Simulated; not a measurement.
# InNSc3, r2SCAN: a self-consistent calculation at fixed positions

Program: an electronic-structure code (development build), plane waves with its own PAW datasets. The cell is a known structure type with other elements put in, at an estimated volume, with no exact symmetry. It was generated, and needn't be a real material.

## Input

Lengths are in Å, energies in eV and positions fractional. Keys for the starting density, mixing and convergence are left out.

```yaml
crystal:
  lattice:
    - [4.41118451, 0.03460378, -0.04630681]
    - [0.03460378, 4.41857935, 0.04326691]
    - [-0.04630681, 0.04326691, 4.48541149]
  atoms:
    - { symbol: In, position: [0.992059, 0.997947, 0.998113] }
    - { symbol: "N", position: [0.502172, 0.492803, 0.490484] }
    - { symbol: Sc, position: [0.50501, 0.498523, 0.991794] }
    - { symbol: Sc, position: [0.000953, 0.503788, 0.493545] }
    - { symbol: Sc, position: [0.497289, 0.998653, 0.506247] }
kpoints:
  mp_grid: { grid: [4, 4, 4], shift: [0.5, 0.5, 0.0] }
magnetization:
  spin_polarized: false
scf:
  occupations: { method: fermi_dirac }
  lower_state_search: "off"
hamiltonian:
  pseudopotentials: { kind: paw }
  xc: r2scan
basis:
  ecutwfc: 500
```

## Result

- Free energy: -12424.7835 eV per cell, -2484.9567 eV per atom (its zero depends on the PAW datasets)
- Energy extrapolated to zero smearing: -12424.7461 eV per cell
- Valence electrons: 51
- k-points at the start of the run: 32
- Spin: not polarised

Electrons near each atom are the smooth valence density's integral over a sphere (radii in Å: In 1.40, N 1.02, Sc 1.40). The spheres may overlap, only waves up to 11 Å⁻¹ are summed, and the values aren't ionic charges.

| Atom | Electrons |
|---|---|
| In 1 | 11.70 |
| N 2 | 4.97 |
| Sc 3 | 9.67 |
| Sc 4 | 9.71 |
| Sc 5 | 9.70 |

Long-wave Fourier components of the smooth valence density, as the integral over the cell of the density times exp(-iG·r), in electrons:

| h k l | d, Å | Re | Im |
|---|---|---|---|
| 0 0 1 | 4.484 | -2.50 | 0.28 |
| 0 1 0 | 4.418 | -2.50 | 0.13 |
| 1 0 0 | 4.410 | -2.51 | 0.63 |
| 0 1 1 | 3.178 | 5.03 | 0.50 |
| 1 0 -1 | 3.178 | 5.04 | 1.26 |
| 1 1 0 | 3.146 | 4.96 | 0.50 |
| 0 1 -1 | 3.116 | 4.94 | -0.49 |
| 1 0 1 | 3.112 | 4.92 | 0.15 |
| 1 -1 0 | 3.096 | 4.88 | -0.36 |
| 1 -1 -1 | 2.583 | 19.9 | 0.16 |
| 1 1 -1 | 2.577 | 19.8 | -0.02 |
| 1 1 1 | 2.574 | 19.8 | 0.34 |
| 1 -1 1 | 2.515 | 19.3 | 0.51 |
| 0 0 2 | 2.242 | 22.2 | 0.94 |

This state isn't known to be the ground state.
